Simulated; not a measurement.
# CsCdN3O6, a composed functional: a self-consistent calculation at fixed positions

Program: an electronic-structure code (development build), plane waves with its own PAW datasets. The cell is a known structure type with other elements put in, then strained and with its atoms displaced. It was generated, and needn't be a real material.

## Input

Lengths are in Å, energies in eV and positions fractional. Keys for the starting density, mixing and convergence are left out.

```yaml
crystal:
  lattice:
    - [5.367674, -0.050132, 0.015255]
    - [-0.050132, 5.383738, -0.163358]
    - [0.015255, -0.163358, 5.45447]
  atoms:
    - { symbol: Cs, position: [0.989779, 0.002373, 9.7e-05] }
    - { symbol: Cd, position: [0.498318, 0.495561, 0.504364] }
    - { symbol: "N", position: [0.994287, 0.508066, 0.508697] }
    - { symbol: "N", position: [0.506629, 0.994254, 0.500395] }
    - { symbol: "N", position: [0.506482, 0.513028, 0.000534] }
    - { symbol: O, position: [0.999982, 0.235079, 0.498701] }
    - { symbol: O, position: [0.997298, 0.765101, 0.496604] }
    - { symbol: O, position: [0.501807, 0.002942, 0.245573] }
    - { symbol: O, position: [0.500759, 0.004337, 0.764916] }
    - { symbol: O, position: [0.236134, 0.492848, 0.999667] }
    - { symbol: O, position: [0.752242, 0.500246, 0.987788] }
kpoints:
  mp_grid: { grid: [4, 4, 4], shift: [0.0, 0.5, 0.5] }
magnetization:
  spin_polarized: false
scf:
  occupations: { method: fermi_dirac }
  lower_state_search: "off"
hamiltonian:
  pseudopotentials: { kind: paw }
  xc: { exchange: { b88: 0.72, rpw86: 0.28 }, correlation: pbesol }
basis:
  ecutwfc: 420
```

## Result

- Free energy: -18568.7368 eV per cell, -1688.0670 eV per atom (its zero depends on the PAW datasets)
- Energy extrapolated to zero smearing: -18568.5036 eV per cell
- Valence electrons: 80
- k-points at the start of the run: 32
- Spin: not polarised

Electrons near each atom are the smooth valence density's integral over a sphere (radii in Å: Cs 1.40, Cd 1.40, N 1.02, O 0.95). The spheres may overlap, only waves up to 11 Å⁻¹ are summed, and the values aren't ionic charges.

| Atom | Electrons |
|---|---|
| Cs 1 | 6.73 |
| Cd 2 | 18.51 |
| N 3 | 5.00 |
| N 4 | 5.03 |
| N 5 | 5.18 |
| O 6 | 5.49 |
| O 7 | 5.58 |
| O 8 | 5.58 |
| O 9 | 5.52 |
| O 10 | 5.50 |
| O 11 | 5.69 |

Long-wave Fourier components of the smooth valence density, as its integral over the cell times exp(-iG·r), in electrons:

| h k l | d, Å | Re | Im |
|---|---|---|---|
| 0 0 1 | 5.447 | -14.7 | 0.97 |
| 0 1 0 | 5.376 | -14.2 | -0.32 |
| 1 0 0 | 5.367 | -14.8 | 0.89 |
| 0 1 -1 | 3.947 | 6.13 | 1.18 |
| 1 -1 0 | 3.833 | 7.09 | 0.20 |
| 1 0 1 | 3.832 | 5.90 | -0.13 |
| 1 0 -1 | 3.814 | 6.56 | 0.45 |
| 1 1 0 | 3.764 | 6.29 | 0.61 |
| 0 1 1 | 3.716 | 6.00 | -0.90 |
| 1 -1 1 | 3.206 | -2.20 | 0.78 |
| 1 1 -1 | 3.154 | -3.25 | -0.91 |
| 1 -1 -1 | 3.069 | -3.12 | 0.55 |
| 1 1 1 | 3.042 | -2.68 | -0.69 |
| 0 0 2 | 2.724 | 31.3 | 0.29 |

This state isn't known to be the ground state.
